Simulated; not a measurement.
# Te2Au2Cs2, r2SCAN: a self-consistent calculation at fixed positions

Program: an electronic-structure code (development build), plane waves with its own PAW datasets. The cell is a known structure type with other elements put in, then strained and with its atoms displaced. It was generated, and needn't be a real material.

## Input

Lengths are in Å, energies in eV and positions fractional. Keys for the starting density, mixing and convergence are left out.

```yaml
crystal:
  lattice:
    - [5.935461, -0.028039, -0.070825]
    - [-0.023986, 5.227325, 0.106266]
    - [-0.085966, 0.150777, 7.166192]
  atoms:
    - { symbol: Te, position: [0.246882, 0.011688, 0.339709] }
    - { symbol: Te, position: [0.776614, 0.937472, 0.674738] }
    - { symbol: Au, position: [0.981897, 0.031334, 0.023987] }
    - { symbol: Au, position: [0.475821, 0.996366, 0.979163] }
    - { symbol: Cs, position: [0.233059, 0.543638, 0.705273] }
    - { symbol: Cs, position: [0.743247, 0.441327, 0.298919] }
kpoints:
  mp_grid: { grid: [3, 4, 3], shift: [0.0, 0.0, 0.0] }
magnetization:
  spin_polarized: false
scf:
  occupations: { method: cold, width: 0.0141 }
  lower_state_search: "off"
hamiltonian:
  pseudopotentials: { kind: paw }
  xc: r2scan
basis:
  ecutwfc: 500
```

## Result

- Free energy: -51692.2085 eV per cell, -8615.3681 eV per atom (its zero depends on the PAW datasets)
- Energy extrapolated to zero smearing: -51692.2085 eV per cell
- Valence electrons: 88
- k-points at the start of the run: 19
- Spin: not polarised

Electrons near each atom are the smooth valence density's integral over a sphere (radii in Å: Te 1.40, Au 1.40, Cs 1.40). The spheres may overlap, only waves up to 11 Å⁻¹ are summed, and the values aren't ionic charges.

| Atom | Electrons |
|---|---|
| Te 1 | 14.10 |
| Te 2 | 14.09 |
| Au 3 | 17.79 |
| Au 4 | 17.73 |
| Cs 5 | 6.71 |
| Cs 6 | 6.70 |

Long-wave Fourier components of the smooth valence density, as the integral over the cell of the density times exp(-iG·r), in electrons:

| h k l | d, Å | Re | Im |
|---|---|---|---|
| 0 0 1 | 7.160 | 15.9 | 0.37 |
| 1 0 0 | 5.934 | 3.05 | -0.79 |
| 0 1 0 | 5.224 | 45.8 | 0.75 |
| 1 0 -1 | 4.623 | 9.63 | 2.19 |
| 1 0 1 | 4.517 | -11.9 | -1.50 |
| 0 1 1 | 4.305 | 12.1 | -4.66 |
| 0 1 -1 | 4.140 | 28.2 | -3.22 |
| 1 -1 0 | 3.938 | 3.42 | 0.74 |
| 1 1 0 | 3.904 | -0.46 | -3.58 |
| 0 0 2 | 3.580 | 7.95 | 0.69 |
| 1 -1 -1 | 3.521 | 20.3 | 3.58 |
| 1 1 1 | 3.450 | -23.9 | -8.52 |
| 1 1 -1 | 3.406 | 25.2 | 3.66 |
| 1 -1 1 | 3.384 | -25.1 | 4.24 |

This state isn't known to be the ground state.
